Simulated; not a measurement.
# Ni2Pb2F12, PBE: a self-consistent calculation at fixed positions

Program: an electronic-structure code (development build), plane waves with its own PAW datasets. The cell is a slab in vacuum. It was generated, and needn't be a real material.

## Input

Lengths are in Å, energies in eV and positions fractional. Keys for the starting density, mixing and convergence are left out.

```yaml
crystal:
  lattice:
    - [5.543256, 0.0, 0.0]
    - [2.421514, -8.522806, 0.0]
    - [0.0, 0.0, 20.78037301]
  atoms:
    - { symbol: Ni, position: [0.667204, 0.806612, 0.45949448], spin: 2.0 }
    - { symbol: Ni, position: [0.909542, 0.283762, 0.566062], spin: 2.0 }
    - { symbol: Pb, position: [0.054838, 0.063385, 0.40903982], spin: 0.0 }
    - { symbol: Pb, position: [0.261946, 0.548028, 0.50484843], spin: 0.0 }
    - { symbol: F, position: [0.440664, 0.336367, 0.47222488], spin: 0.0 }
    - { symbol: F, position: [0.671129, 0.81461, 0.56643671], spin: 0.0 }
    - { symbol: F, position: [0.377709, 0.041972, 0.44181883], spin: 0.0 }
    - { symbol: F, position: [0.601118, 0.501581, 0.55409297], spin: 0.0 }
    - { symbol: F, position: [0.34505, 0.680879, 0.45439548], spin: 0.0 }
    - { symbol: F, position: [0.611643, 0.097352, 0.55419548], spin: 0.0 }
    - { symbol: F, position: [0.889182, 0.276108, 0.45398774], spin: 0.0 }
    - { symbol: F, position: [0.151187, 0.749856, 0.5633821], spin: 0.0 }
    - { symbol: F, position: [0.937221, 0.575961, 0.47735349], spin: 0.0 }
    - { symbol: F, position: [0.161591, 0.036196, 0.58050992], spin: 0.0 }
    - { symbol: F, position: [0.932281, 0.95879, 0.48650765], spin: 0.0 }
    - { symbol: F, position: [0.175122, 0.42388, 0.59096018], spin: 0.0 }
kpoints:
  mp_grid: { grid: [4, 2, 1], shift: [0.0, 0.0, 0.0] }
magnetization:
  spin_polarized: true
scf:
  occupations: { method: fermi_dirac }
hamiltonian:
  pseudopotentials: { kind: paw }
  xc: pbe
efield:
  axis: 3
  dipole_correction: true
basis:
  ecutwfc: 420
```

## Result

- Free energy: -45174.1170 eV per cell, -2823.3823 eV per atom (its zero depends on the PAW datasets)
- Energy extrapolated to zero smearing: -45173.9895 eV per cell
- Valence electrons: 148
- k-points at the start of the run: 6
- Spin: collinear
- Total spin moment of the cell: about 6.0 μB

Electrons near each atom are the smooth valence density's integral over a sphere (radii in Å: Ni 1.38, Pb 1.40, F 0.96). The spheres may overlap, only waves up to 11 Å⁻¹ are summed, and the values aren't ionic charges. The spin moments are the program's own, from other spheres that don't overlap.

| Atom | Electrons | Spin moment, μB |
|---|---|---|
| Ni 1 | 16.63 | 1.54 |
| Ni 2 | 16.51 | 1.69 |
| Pb 3 | 12.41 | 0.00 |
| Pb 4 | 13.20 | 0.00 |
| F 5 | 6.68 | 0.03 |
| F 6 | 6.40 | 0.63 |
| F 7 | 6.76 | 0.03 |
| F 8 | 6.67 | 0.06 |
| F 9 | 6.90 | 0.02 |
| F 10 | 6.37 | 0.71 |
| F 11 | 6.67 | 0.07 |
| F 12 | 6.57 | 0.24 |
| F 13 | 6.80 | 0.03 |
| F 14 | 6.41 | 0.54 |
| F 15 | 6.65 | 0.12 |
| F 16 | 6.61 | 0.10 |

Long-wave Fourier components of the smooth valence density, as its integral over the cell times exp(-iG·r), in electrons:

| h k l | d, Å | Re | Im |
|---|---|---|---|
| 0 0 1 | 20.780 | -137 | 3.99 |
| 0 0 2 | 10.390 | 108 | -6.71 |
| 0 1 0 | 8.523 | 3.68 | -0.59 |
| 0 1 1 | 7.885 | 3.27 | -10.2 |
| 0 1 -1 | 7.885 | -6.75 | 8.03 |
| 0 0 3 | 6.927 | -68.8 | 6.88 |
| 0 1 2 | 6.590 | -12.8 | 20.5 |
| 0 1 -2 | 6.590 | 6.30 | -9.67 |
| 0 1 3 | 5.375 | 22.4 | -26.9 |
| 0 1 -3 | 5.375 | -3.78 | 5.55 |
| 1 0 0 | 5.332 | 14.3 | 1.98 |
| 1 1 0 | 5.205 | 4.77 | -10.2 |
| 0 0 4 | 5.195 | 27.8 | -3.48 |
| 1 0 1 | 5.165 | -12.0 | -0.18 |

This state isn't known to be the ground state.
